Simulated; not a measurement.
# PrO3Ba, r2SCAN +U: a self-consistent calculation at fixed positions

Program: an electronic-structure code (development build), plane waves with its own PAW datasets. The cell is a known structure type with other elements put in, at an estimated volume. It was generated, and needn't be a real material.

## Input

Lengths are in Å, energies in eV and positions fractional. Keys for the starting density, mixing and convergence are left out.

```yaml
crystal:
  lattice:
    - [4.43419931, 0.0, 0.0]
    - [0.0, 4.43419931, 0.0]
    - [0.0, 0.0, 4.43419931]
  atoms:
    - { symbol: Pr, position: [0.0, 0.0, 0.0], spin: 1.0 }
    - { symbol: O, position: [0.5, 0.0, 0.0] }
    - { symbol: O, position: [0.0, 0.5, 0.0] }
    - { symbol: O, position: [0.0, 0.0, 0.5] }
    - { symbol: Ba, position: [0.5, 0.5, 0.5] }
kpoints:
  mp_grid: { grid: [4, 4, 4], shift: [0.0, 0.0, 0.0] }
magnetization:
  spin_polarized: true
scf:
  occupations: { method: gaussian, width: 0.0105 }
hamiltonian:
  pseudopotentials: { kind: paw }
  xc: r2scan
  hubbard:
    projectors: all-electron-ortho-atomic
    sites: [{ species: Pr, l: f, u_eff: 5.98 }]
basis:
  ecutwfc: 500
```

## Result

- Free energy: -14625.1110 eV per cell, -2925.0222 eV per atom (its zero depends on the PAW datasets)
- Energy extrapolated to zero smearing: -14625.1110 eV per cell
- Valence electrons: 41
- k-points at the start of the run: 10
- Spin: collinear
- Total spin moment of the cell: about 1.0 μB

Electrons near each atom are the smooth valence density's integral over a sphere (radii in Å: Pr 1.40, O 0.95, Ba 1.40). The spheres may overlap, only waves up to 11 Å⁻¹ are summed, and the values aren't ionic charges. The spin moments are the program's own, from other spheres that don't overlap.

| Atom | Electrons | Spin moment, μB |
|---|---|---|
| Pr 1 | 10.61 | 1.11 |
| O 2 | 5.70 | -0.07 |
| O 3 | 5.70 | -0.07 |
| O 4 | 5.70 | -0.07 |
| Ba 5 | 7.28 | 0.00 |

Eigenvalues of the Hubbard occupation matrices (spin up; spin down):

- Pr 1 4f: 0.02 0.02 0.02 0.14 0.14 0.14 1.00; 0.00 0.02 0.02 0.02 0.07 0.07 0.07

Long-wave Fourier components of the smooth valence density, as the integral over the cell of the density times exp(-iG·r), in electrons:

| h k l | d, Å | Re | Im |
|---|---|---|---|
| 0 0 1 | 4.434 | 8.03 | 0.00 |
| 0 1 0 | 4.434 | 8.03 | 0.00 |
| 1 0 0 | 4.434 | 8.03 | 0.00 |
| 0 1 1 | 3.135 | 4.76 | 0.00 |
| 0 1 -1 | 3.135 | 4.76 | 0.00 |
| 1 0 1 | 3.135 | 4.76 | 0.00 |
| 1 0 -1 | 3.135 | 4.76 | 0.00 |
| 1 1 0 | 3.135 | 4.76 | 0.00 |
| 1 -1 0 | 3.135 | 4.76 | 0.00 |
| 1 1 1 | 2.560 | -10.4 | 0.00 |
| 1 1 -1 | 2.560 | -10.4 | 0.00 |
| 1 -1 1 | 2.560 | -10.4 | 0.00 |
| 1 -1 -1 | 2.560 | -10.4 | 0.00 |
| 0 0 2 | 2.217 | 15.0 | 0.00 |

This state isn't known to be the ground state. An open f shell has many self-consistent states, and a run often ends in a higher one.
